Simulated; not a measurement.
# Pt4Sn4Hf4, r2SCAN: a self-consistent calculation at fixed positions

Program: an electronic-structure code (development build), plane waves with its own PAW datasets. The cell is disordered. It was generated, and needn't be a real material.

## Input

Lengths are in Å, energies in eV and positions fractional. Keys for the starting density, mixing and convergence are left out.

```yaml
crystal:
  lattice:
    - [5.204536, 0.362115, -0.370501]
    - [0.597281, 7.354096, -0.486019]
    - [-0.250208, 0.003328, 6.956705]
  atoms:
    - { symbol: Pt, position: [0.868072, 0.37028, 0.667131] }
    - { symbol: Pt, position: [0.943119, 0.830847, 0.297457] }
    - { symbol: Pt, position: [0.04224, 0.447714, 0.347122] }
    - { symbol: Pt, position: [0.109076, 0.247428, 0.995554] }
    - { symbol: Sn, position: [0.233922, 0.884519, 0.019083] }
    - { symbol: Sn, position: [0.500213, 0.244676, 0.42925] }
    - { symbol: Sn, position: [0.61787, 0.255473, 0.067357] }
    - { symbol: Sn, position: [0.808195, 0.57433, 0.020606] }
    - { symbol: Hf, position: [0.289696, 0.984785, 0.630076] }
    - { symbol: Hf, position: [0.354743, 0.497403, 0.772721] }
    - { symbol: Hf, position: [0.847022, 0.770784, 0.687691] }
    - { symbol: Hf, position: [0.493381, 0.62564, 0.343507] }
kpoints:
  mp_grid: { grid: [4, 3, 3], shift: [0.5, 0.0, 0.5] }
magnetization:
  spin_polarized: false
scf:
  occupations: { method: gaussian, width: 0.0155 }
  lower_state_search: "off"
hamiltonian:
  pseudopotentials: { kind: paw }
  xc: r2scan
basis:
  ecutwfc: 500
```

## Result

- Free energy: -137234.8438 eV per cell, -11436.2370 eV per atom (its zero depends on the PAW datasets)
- Energy extrapolated to zero smearing: -137234.8427 eV per cell
- Valence electrons: 232
- k-points at the start of the run: 18
- Spin: not polarised

Electrons near each atom are the smooth valence density's integral over a sphere (radii in Å: Pt 1.40, Sn 1.40, Hf 1.40). The spheres may overlap, only waves up to 11 Å⁻¹ are summed, and the values aren't ionic charges.

| Atom | Electrons |
|---|---|
| Pt 1 | 17.16 |
| Pt 2 | 16.98 |
| Pt 3 | 17.14 |
| Pt 4 | 17.18 |
| Sn 5 | 12.37 |
| Sn 6 | 12.53 |
| Sn 7 | 12.45 |
| Sn 8 | 12.64 |
| Hf 9 | 23.79 |
| Hf 10 | 23.86 |
| Hf 11 | 23.90 |
| Hf 12 | 23.85 |

Long-wave Fourier components of the smooth valence density, as the integral over the cell of the density times exp(-iG·r), in electrons:

| h k l | d, Å | Re | Im |
|---|---|---|---|
| 0 1 0 | 7.296 | -34.2 | 12.3 |
| 0 0 1 | 6.912 | -16.4 | 15.2 |
| 0 1 -1 | 5.155 | -3.69 | -22.7 |
| 1 0 0 | 5.143 | 7.42 | -11.9 |
| 0 1 1 | 4.891 | 0.39 | -11.0 |
| 1 1 0 | 4.531 | -3.47 | -12.5 |
| 1 0 -1 | 4.333 | 0.01 | -6.07 |
| 1 1 -1 | 4.014 | 2.21 | 4.49 |
| 1 0 1 | 3.946 | 20.2 | 1.81 |
| 1 -1 0 | 3.939 | 19.9 | -24.2 |
| 0 2 0 | 3.648 | -2.86 | 22.6 |
| 1 1 1 | 3.599 | 9.34 | -13.4 |
| 1 -1 -1 | 3.492 | -6.82 | -0.74 |
| 0 0 2 | 3.456 | -18.8 | -5.09 |

This state isn't known to be the ground state.
